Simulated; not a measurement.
# N2As2Zn6, r2SCAN with spin-orbit coupling: a self-consistent calculation at fixed positions

Program: an electronic-structure code (development build), plane waves with its own PAW datasets. The cell is a known structure type with other elements put in, at an estimated volume. It was generated, and needn't be a real material.

## Input

Lengths are in Å, energies in eV and positions fractional. Keys for the starting density, mixing and convergence are left out.

```yaml
crystal:
  lattice:
    - [0.0, 5.515325, 0.0]
    - [5.515325, 0.0, 0.0]
    - [2.757663, 2.757663, -4.149871]
  atoms:
    - { symbol: "N", position: [0.0, 0.0, 0.0] }
    - { symbol: "N", position: [0.5, 0.5, 0.0] }
    - { symbol: As, position: [0.75, 0.25, 0.5] }
    - { symbol: As, position: [0.25, 0.75, 0.5] }
    - { symbol: Zn, position: [0.685, 0.185, 0.0] }
    - { symbol: Zn, position: [0.185, 0.315, 0.0] }
    - { symbol: Zn, position: [0.315, 0.815, 0.0] }
    - { symbol: Zn, position: [0.815, 0.685, 0.0] }
    - { symbol: Zn, position: [0.25, 0.25, 0.5] }
    - { symbol: Zn, position: [0.75, 0.75, 0.5] }
kpoints:
  mp_grid: { grid: [4, 4, 4], shift: [0.0, 0.0, 0.5] }
magnetization:
  noncollinear: true
  spin_orbit: true
scf:
  occupations: { method: fermi_dirac }
hamiltonian:
  pseudopotentials: { kind: paw_fr }
  xc: r2scan
basis:
  ecutwfc: 500
```

## Result

- Free energy: -30432.1861 eV per cell, -3043.2186 eV per atom (its zero depends on the PAW datasets)
- Energy extrapolated to zero smearing: -30432.1784 eV per cell
- Valence electrons: 112
- k-points at the start of the run: 64 (the crystal's symmetry wasn't imposed)
- Spin: spinor wavefunctions, with every site's spin moment under 0.01 μB

Electrons near each atom are the smooth valence density's integral over a sphere (radii in Å: N 1.02, As 1.40, Zn 1.40). The spheres may overlap, only waves up to 11 Å⁻¹ are summed, and the values aren't ionic charges.

| Atom | Electrons |
|---|---|
| N 1 | 5.02 |
| N 2 | 5.02 |
| As 3 | 14.42 |
| As 4 | 14.42 |
| Zn 5 | 11.65 |
| Zn 6 | 11.65 |
| Zn 7 | 11.65 |
| Zn 8 | 11.65 |
| Zn 9 | 11.40 |
| Zn 10 | 11.40 |

Long-wave Fourier components of the smooth valence density, as its integral over the cell times exp(-iG·r), in electrons:

| h k l | d, Å | Re | Im |
|---|---|---|---|
| 0 0 1 | 4.150 | 3.56 | 0.00 |
| 1 -1 0 | 3.900 | -2.35 | 0.00 |
| 1 1 1 | 3.900 | -2.35 | 0.00 |
| 1 1 2 | 2.842 | 4.67 | 0.00 |
| 1 -1 1 | 2.842 | 4.67 | 0.00 |
| 1 -1 -1 | 2.842 | 4.67 | 0.00 |
| 1 1 0 | 2.842 | 4.67 | 0.00 |
| 0 2 1 | 2.758 | 19.7 | 0.00 |
| 2 0 1 | 2.758 | 19.7 | 0.00 |
| 1 2 2 | 2.364 | 19.6 | 0.00 |
| 2 1 2 | 2.364 | -19.6 | 0.00 |
| 1 -2 -1 | 2.364 | -19.6 | 0.00 |
| 2 -1 1 | 2.364 | 19.6 | 0.00 |
| 1 -2 0 | 2.364 | -19.6 | 0.00 |

This state isn't known to be the ground state.
